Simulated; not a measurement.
# Ga14Rb2, r2SCAN: a self-consistent calculation at fixed positions

Program: an electronic-structure code (development build), plane waves with its own PAW datasets. The cell is strained, with displaced atoms. It was generated, and needn't be a real material.

## Input

Lengths are in Å, energies in eV and positions fractional. Keys for the starting density, mixing and convergence are left out.

```yaml
crystal:
  lattice:
    - [5.661896, 3.085256, -0.096748]
    - [5.81487, -3.350104, -0.037828]
    - [-1.716683, -3.088746, -9.286602]
  atoms:
    - { symbol: Ga, position: [0.781271, 0.177405, 0.557451] }
    - { symbol: Ga, position: [0.253639, 0.848938, 0.440653] }
    - { symbol: Ga, position: [0.546177, 0.478476, 0.134613] }
    - { symbol: Ga, position: [0.444612, 0.529341, 0.854788] }
    - { symbol: Ga, position: [0.463229, 0.239621, 0.254185] }
    - { symbol: Ga, position: [0.484834, 0.768666, 0.713812] }
    - { symbol: Ga, position: [0.464692, 0.27008, 0.736662] }
    - { symbol: Ga, position: [0.072316, 0.199308, 0.250511] }
    - { symbol: Ga, position: [0.479149, 0.838942, 0.279196] }
    - { symbol: Ga, position: [0.93883, 0.790808, 0.74432] }
    - { symbol: Rb, position: [0.07332, 0.230103, 0.898645] }
    - { symbol: Rb, position: [0.899879, 0.806869, 0.105693] }
    - { symbol: Ga, position: [0.841887, 0.812644, 0.451549] }
    - { symbol: Ga, position: [0.698245, 0.609515, 0.548402] }
    - { symbol: Ga, position: [0.113812, 0.160325, 0.563892] }
    - { symbol: Ga, position: [0.27662, 0.378272, 0.425867] }
kpoints:
  mp_grid: { grid: [4, 3, 2], shift: [0.0, 0.5, 0.5] }
magnetization:
  spin_polarized: false
scf:
  occupations: { method: cold, width: 0.2955 }
  lower_state_search: "off"
hamiltonian:
  pseudopotentials: { kind: paw }
  xc: r2scan
basis:
  ecutwfc: 500
```

## Result

- Free energy: -59617.2643 eV per cell, -3726.0790 eV per atom (its zero depends on the PAW datasets)
- Energy extrapolated to zero smearing: -59617.2652 eV per cell
- Valence electrons: 200
- k-points at the start of the run: 12
- Spin: not polarised

Electrons near each atom are the smooth valence density's integral over a sphere (radii in Å: Ga 1.40, Rb 1.40). The spheres may overlap, only waves up to 11 Å⁻¹ are summed, and the values aren't ionic charges.

| Atom | Electrons |
|---|---|
| Ga 1 | 12.41 |
| Ga 2 | 12.42 |
| Ga 3 | 12.00 |
| Ga 4 | 12.51 |
| Ga 5 | 12.25 |
| Ga 6 | 12.27 |
| Ga 7 | 12.10 |
| Ga 8 | 12.19 |
| Ga 9 | 12.31 |
| Ga 10 | 11.93 |
| Rb 11 | 7.50 |
| Rb 12 | 7.48 |
| Ga 13 | 12.20 |
| Ga 14 | 12.41 |
| Ga 15 | 12.54 |
| Ga 16 | 12.14 |

Long-wave Fourier components of the smooth valence density, as the integral over the cell of the density times exp(-iG·r), in electrons:

| h k l | d, Å | Re | Im |
|---|---|---|---|
| 0 0 1 | 9.335 | -47.5 | -0.68 |
| 1 1 0 | 5.644 | 7.75 | -6.38 |
| 0 1 0 | 5.613 | -1.14 | -2.04 |
| 1 0 -1 | 5.366 | 0.77 | -3.63 |
| 0 1 1 | 5.290 | -28.4 | -11.0 |
| 1 1 -1 | 5.259 | 16.9 | -0.91 |
| 1 0 0 | 5.168 | -22.9 | -6.57 |
| 0 0 2 | 4.668 | -16.3 | -2.11 |
| 1 1 1 | 4.491 | 4.40 | 19.1 |
| 0 1 -1 | 4.441 | -7.26 | 3.48 |
| 1 0 -2 | 4.266 | 4.19 | 13.9 |
| 0 1 2 | 3.994 | -9.27 | 2.78 |
| 1 0 1 | 3.981 | -19.9 | 1.05 |
| 1 1 -2 | 3.957 | 18.5 | -0.20 |

This state isn't known to be the ground state.
